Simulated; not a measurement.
# CeIr2Si2, a composed functional: a self-consistent calculation at fixed positions

Program: an electronic-structure code (development build), plane waves with its own PAW datasets. The cell matches entry 1535978 of the Crystallography Open Database, at 0.977 times its volume per atom.

## Input

Lengths are in Å, energies in eV and positions fractional. Keys for the starting density, mixing and convergence are left out.

```yaml
crystal:
  lattice:
    - [0.0, 4.057025, 0.0]
    - [4.057025, 0.0, 0.0]
    - [2.028512, 2.028512, -5.046025]
  atoms:
    - { symbol: Ce, position: [0.0, 0.0, 0.0] }
    - { symbol: Ir, position: [0.75, 0.25, 0.5] }
    - { symbol: Ir, position: [0.25, 0.75, 0.5] }
    - { symbol: Si, position: [0.3758, 0.3758, 0.2484] }
    - { symbol: Si, position: [0.6242, 0.6242, 0.7516] }
kpoints:
  mp_grid: { grid: [3, 3, 2], shift: [0, 0, 0] }
magnetization:
  spin_polarized: false
scf:
  occupations: { method: gaussian, width: 0.0202 }
hamiltonian:
  pseudopotentials: { kind: paw }
  xc:
    exchange: pbe
    correlation: pbe
    exx: { coeff: 0.307, omega: 0.305 }
basis:
  ecutwfc: 420
```

## Result

The hybrid ran on the mesh above. Its free energy and density were then corrected to a 5×5×4 mesh, by adding the change that a PBE run showed between the two meshes.

- Free energy: -31732.8219 eV per cell, -6346.5644 eV per atom (its zero depends on the PAW datasets)
- Valence electrons: 54
- k-points at the start of the run: 8
- Spin: not polarised

Electrons near each atom are the smooth valence density's integral over a sphere (radii in Å: Ce 1.40, Ir 1.40, Si 1.40). The spheres may overlap, only waves up to 11 Å⁻¹ are summed, and the values aren't ionic charges.

| Atom | Electrons |
|---|---|
| Ce 1 | 9.23 |
| Ir 2 | 16.34 |
| Ir 3 | 16.34 |
| Si 4 | 4.06 |
| Si 5 | 4.06 |

Long-wave Fourier components of the smooth valence density, as its integral over the cell times exp(-iG·r), in electrons:

| h k l | d, Å | Re | Im |
|---|---|---|---|
| 0 0 1 | 5.046 | -19.6 | 0.00 |
| 0 1 0 | 3.764 | 3.67 | 0.00 |
| 0 1 1 | 3.764 | 3.68 | 0.00 |
| 1 0 0 | 3.764 | 3.67 | 0.00 |
| 1 0 1 | 3.764 | 3.68 | 0.00 |
| 1 -1 0 | 2.869 | -13.2 | 0.00 |
| 1 1 1 | 2.869 | -13.2 | 0.00 |
| 0 1 2 | 2.590 | 4.13 | 0.00 |
| 0 1 -1 | 2.590 | 4.10 | 0.00 |
| 1 0 2 | 2.590 | 4.13 | 0.00 |
| 1 0 -1 | 2.590 | 4.10 | 0.00 |
| 0 0 2 | 2.523 | 18.0 | 0.00 |
| 1 1 0 | 2.494 | 18.9 | 0.00 |
| 1 -1 1 | 2.494 | 18.9 | 0.00 |

This state isn't known to be the ground state.
